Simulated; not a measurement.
# B8Co6Sc2, PBE: a self-consistent calculation at fixed positions

Program: an electronic-structure code (development build), plane waves with its own PAW datasets. The cell is disordered. It was generated, and needn't be a real material.

## Input

Lengths are in Å, energies in eV and positions fractional. Keys for the starting density, mixing and convergence are left out.

```yaml
crystal:
  lattice:
    - [4.852872, 0.072066, 0.052754]
    - [-0.091406, 6.509874, 0.141316]
    - [-0.494965, -0.614827, 5.435244]
  atoms:
    - { symbol: B, position: [0.553484, 0.302255, 0.442708] }
    - { symbol: B, position: [0.749072, 0.976894, 0.095174] }
    - { symbol: Co, position: [0.52248, 0.454472, 0.127156] }
    - { symbol: Co, position: [0.970428, 0.048143, 0.755961] }
    - { symbol: Co, position: [0.574433, 0.78821, 0.328006] }
    - { symbol: Co, position: [0.432878, 0.131238, 0.903063] }
    - { symbol: B, position: [0.825227, 0.240725, 0.219651] }
    - { symbol: B, position: [0.299686, 0.547805, 0.428968] }
    - { symbol: Sc, position: [0.620626, 0.65973, 0.761922] }
    - { symbol: Sc, position: [0.13902, 0.763988, 0.033549] }
    - { symbol: B, position: [0.230834, 0.830112, 0.588295] }
    - { symbol: B, position: [0.971791, 0.955922, 0.380967] }
    - { symbol: B, position: [0.585862, 0.053248, 0.563155] }
    - { symbol: B, position: [0.964656, 0.674283, 0.401542] }
    - { symbol: Co, position: [0.964382, 0.392885, 0.55621] }
    - { symbol: Co, position: [0.06951, 0.365547, 0.975851] }
kpoints:
  mp_grid: { grid: [4, 3, 4], shift: [0.5, 0.5, 0.0] }
magnetization:
  spin_polarized: false
scf:
  occupations: { method: fermi_dirac }
  lower_state_search: "off"
hamiltonian:
  pseudopotentials: { kind: paw }
  xc: pbe
basis:
  ecutwfc: 420
```

## Result

- Free energy: -36271.4461 eV per cell, -2266.9654 eV per atom (its zero depends on the PAW datasets)
- Energy extrapolated to zero smearing: -36271.2197 eV per cell
- Valence electrons: 148
- k-points at the start of the run: 24
- Spin: not polarised

Electrons near each atom are the smooth valence density's integral over a sphere (radii in Å: B 1.15, Co 1.39, Sc 1.40). The spheres may overlap, only waves up to 11 Å⁻¹ are summed, and the values aren't ionic charges.

| Atom | Electrons |
|---|---|
| B 1 | 2.86 |
| B 2 | 2.98 |
| Co 3 | 17.17 |
| Co 4 | 17.18 |
| Co 5 | 17.39 |
| Co 6 | 16.82 |
| B 7 | 2.95 |
| B 8 | 3.02 |
| Sc 9 | 9.88 |
| Sc 10 | 9.95 |
| B 11 | 2.98 |
| B 12 | 3.03 |
| B 13 | 2.87 |
| B 14 | 3.10 |
| Co 15 | 17.05 |
| Co 16 | 16.87 |

Long-wave Fourier components of the smooth valence density, as its integral over the cell times exp(-iG·r), in electrons:

| h k l | d, Å | Re | Im |
|---|---|---|---|
| 0 1 0 | 6.486 | -8.43 | -9.07 |
| 0 0 1 | 5.452 | 17.2 | 8.00 |
| 1 0 0 | 4.838 | 1.16 | 4.43 |
| 0 1 -1 | 4.370 | -18.6 | -30.8 |
| 0 1 1 | 4.001 | 17.4 | 2.90 |
| 1 -1 0 | 3.889 | 5.99 | 17.3 |
| 1 1 0 | 3.866 | -6.44 | -17.4 |
| 1 0 -1 | 3.774 | -13.0 | -42.0 |
| 1 0 1 | 3.481 | -4.62 | 7.51 |
| 1 1 -1 | 3.346 | -2.57 | 19.7 |
| 0 2 0 | 3.243 | 1.87 | 13.7 |
| 1 -1 -1 | 3.184 | 5.65 | -13.8 |
| 1 -1 1 | 3.149 | 11.5 | -13.8 |
| 1 1 1 | 2.991 | 7.23 | 10.2 |

This state isn't known to be the ground state.
